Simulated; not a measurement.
# Bi8Ti4, a composed functional: a self-consistent calculation at fixed positions

Program: an electronic-structure code (development build), plane waves with its own PAW datasets. The cell matches entry 2241797 of the Crystallography Open Database, at 0.991 times its volume per atom.

## Input

Lengths are in Å, energies in eV and positions fractional. Keys for the starting density, mixing and convergence are left out.

```yaml
crystal:
  lattice:
    - [0.0, 5.14265419, 9.71543121]
    - [2.87426285, 0.0, 9.71543121]
    - [2.87426285, 5.14265419, 0.0]
  atoms:
    - { symbol: Bi, position: [0.04615, 0.04615, 0.20385] }
    - { symbol: Bi, position: [0.20385, 0.20385, 0.04615] }
    - { symbol: Bi, position: [0.95385, 0.95385, 0.79615] }
    - { symbol: Bi, position: [0.79615, 0.79615, 0.95385] }
    - { symbol: Bi, position: [0.4571, 0.7929, 0.4571] }
    - { symbol: Bi, position: [0.7929, 0.4571, 0.7929] }
    - { symbol: Bi, position: [0.5429, 0.2071, 0.5429] }
    - { symbol: Bi, position: [0.2071, 0.5429, 0.2071] }
    - { symbol: Ti, position: [0.49898, 0.49898, 0.75102] }
    - { symbol: Ti, position: [0.75102, 0.75102, 0.49898] }
    - { symbol: Ti, position: [0.50102, 0.50102, 0.24898] }
    - { symbol: Ti, position: [0.24898, 0.24898, 0.50102] }
kpoints:
  mp_grid: { grid: [4, 4, 4], shift: [0.5, 0.5, 0.0] }
magnetization:
  spin_polarized: false
scf:
  occupations: { method: methfessel_paxton, width: 0.1533 }
  lower_state_search: "off"
hamiltonian:
  pseudopotentials: { kind: paw }
  xc: { exchange: { pbe: 0.35, slater: 0.65 }, correlation: pbe }
basis:
  ecutwfc: 420
```

## Result

- Free energy: -106860.5670 eV per cell, -8905.0473 eV per atom (its zero depends on the PAW datasets)
- Energy extrapolated to zero smearing: -106860.5653 eV per cell
- Valence electrons: 168
- k-points at the start of the run: 15
- Spin: not polarised

Electrons near each atom are the smooth valence density's integral over a sphere (radii in Å: Bi 1.40, Ti 1.40). The spheres may overlap, only waves up to 11 Å⁻¹ are summed, and the values aren't ionic charges.

| Atom | Electrons |
|---|---|
| Bi 1 | 12.88 |
| Bi 2 | 12.88 |
| Bi 3 | 12.88 |
| Bi 4 | 12.88 |
| Bi 5 | 12.90 |
| Bi 6 | 12.90 |
| Bi 7 | 12.90 |
| Bi 8 | 12.90 |
| Ti 9 | 10.84 |
| Ti 10 | 10.84 |
| Ti 11 | 10.84 |
| Ti 12 | 10.84 |

Long-wave Fourier components of the smooth valence density, as the integral over the cell of the density times exp(-iG·r), in electrons:

| h k l | d, Å | Re | Im |
|---|---|---|---|
| 1 0 0 | 4.859 | -6.72 | 0.00 |
| 0 0 1 | 4.859 | -6.72 | 0.00 |
| 0 1 0 | 4.859 | -6.72 | 0.00 |
| 1 1 1 | 4.859 | 6.72 | 0.00 |
| 2 2 0 | 4.858 | 11.2 | 0.00 |
| 2 1 1 | 4.545 | -1.07 | 0.00 |
| 0 1 -1 | 4.545 | 1.07 | 0.00 |
| 2 1 0 | 3.967 | -6.27 | 0.00 |
| 2 2 1 | 3.967 | -6.27 | 0.00 |
| 1 1 -1 | 3.967 | 6.27 | 0.00 |
| 1 2 0 | 3.967 | -6.27 | 0.00 |
| 3 3 1 | 3.072 | -14.9 | 0.00 |
| 2 2 -1 | 3.072 | 14.9 | 0.00 |
| 2 3 0 | 3.072 | 14.9 | 0.00 |

This state isn't known to be the ground state.
